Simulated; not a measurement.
# Zr2Ge2Te8, PBE: a self-consistent calculation at fixed positions

Program: an electronic-structure code (development build), plane waves with its own PAW datasets. The cell is strained, with displaced atoms. It was generated, and needn't be a real material.

## Input

Lengths are in Å, energies in eV and positions fractional. Keys for the starting density, mixing and convergence are left out.

```yaml
crystal:
  lattice:
    - [4.113761, -0.079275, -0.059467]
    - [2.215551, -8.377197, -0.122327]
    - [0.164315, -0.12783, -10.881798]
  atoms:
    - { symbol: Zr, position: [0.352283, 0.29567, 0.221588] }
    - { symbol: Zr, position: [0.652318, 0.695646, 0.722726] }
    - { symbol: Ge, position: [0.224435, 0.545249, 0.035571] }
    - { symbol: Ge, position: [0.759429, 0.452078, 0.532035] }
    - { symbol: Te, position: [0.969416, 0.033174, 0.250061] }
    - { symbol: Te, position: [0.01607, 0.976296, 0.7549] }
    - { symbol: Te, position: [0.891958, 0.205513, 0.030305] }
    - { symbol: Te, position: [0.09278, 0.799057, 0.542055] }
    - { symbol: Te, position: [0.732523, 0.559986, 0.298445] }
    - { symbol: Te, position: [0.285847, 0.442682, 0.795364] }
    - { symbol: Te, position: [0.352244, 0.245014, 0.503311] }
    - { symbol: Te, position: [0.620858, 0.769455, 0.99562] }
kpoints:
  mp_grid: { grid: [5, 2, 2], shift: [0.5, 0.5, 0.5] }
magnetization:
  spin_polarized: false
scf:
  occupations: { method: fermi_dirac }
  lower_state_search: "off"
hamiltonian:
  pseudopotentials: { kind: paw }
  xc: pbe
basis:
  ecutwfc: 420
```

## Result

- Free energy: -72803.0499 eV per cell, -6066.9208 eV per atom (its zero depends on the PAW datasets)
- Energy extrapolated to zero smearing: -72803.0406 eV per cell
- Valence electrons: 180
- k-points at the start of the run: 10
- Spin: not polarised

Electrons near each atom are the smooth valence density's integral over a sphere (radii in Å: Zr 1.40, Ge 1.40, Te 1.40). The spheres may overlap, only waves up to 11 Å⁻¹ are summed, and the values aren't ionic charges.

| Atom | Electrons |
|---|---|
| Zr 1 | 9.87 |
| Zr 2 | 9.88 |
| Ge 3 | 12.72 |
| Ge 4 | 12.82 |
| Te 5 | 14.08 |
| Te 6 | 14.03 |
| Te 7 | 14.08 |
| Te 8 | 14.11 |
| Te 9 | 14.11 |
| Te 10 | 14.11 |
| Te 11 | 14.11 |
| Te 12 | 14.06 |

Long-wave Fourier components of the smooth valence density, as its integral over the cell times exp(-iG·r), in electrons:

| h k l | d, Å | Re | Im |
|---|---|---|---|
| 0 0 1 | 10.876 | 0.45 | 1.63 |
| 0 1 0 | 8.331 | -19.6 | -1.22 |
| 0 1 1 | 6.685 | -17.1 | 3.02 |
| 0 1 -1 | 6.545 | 20.3 | 2.64 |
| 0 0 2 | 5.438 | 6.27 | -12.3 |
| 0 1 2 | 4.601 | -12.2 | -4.69 |
| 0 1 -2 | 4.509 | -11.9 | 3.80 |
| 0 2 0 | 4.166 | 2.56 | 0.68 |
| 1 1 0 | 4.026 | 13.2 | 0.68 |
| 1 0 0 | 3.956 | 15.3 | 1.10 |
| 0 2 1 | 3.919 | -19.2 | -14.6 |
| 0 2 -1 | 3.862 | 19.2 | -14.2 |
| 1 1 1 | 3.818 | -7.81 | 4.48 |
| 1 0 1 | 3.745 | 10.0 | -0.88 |

This state isn't known to be the ground state.
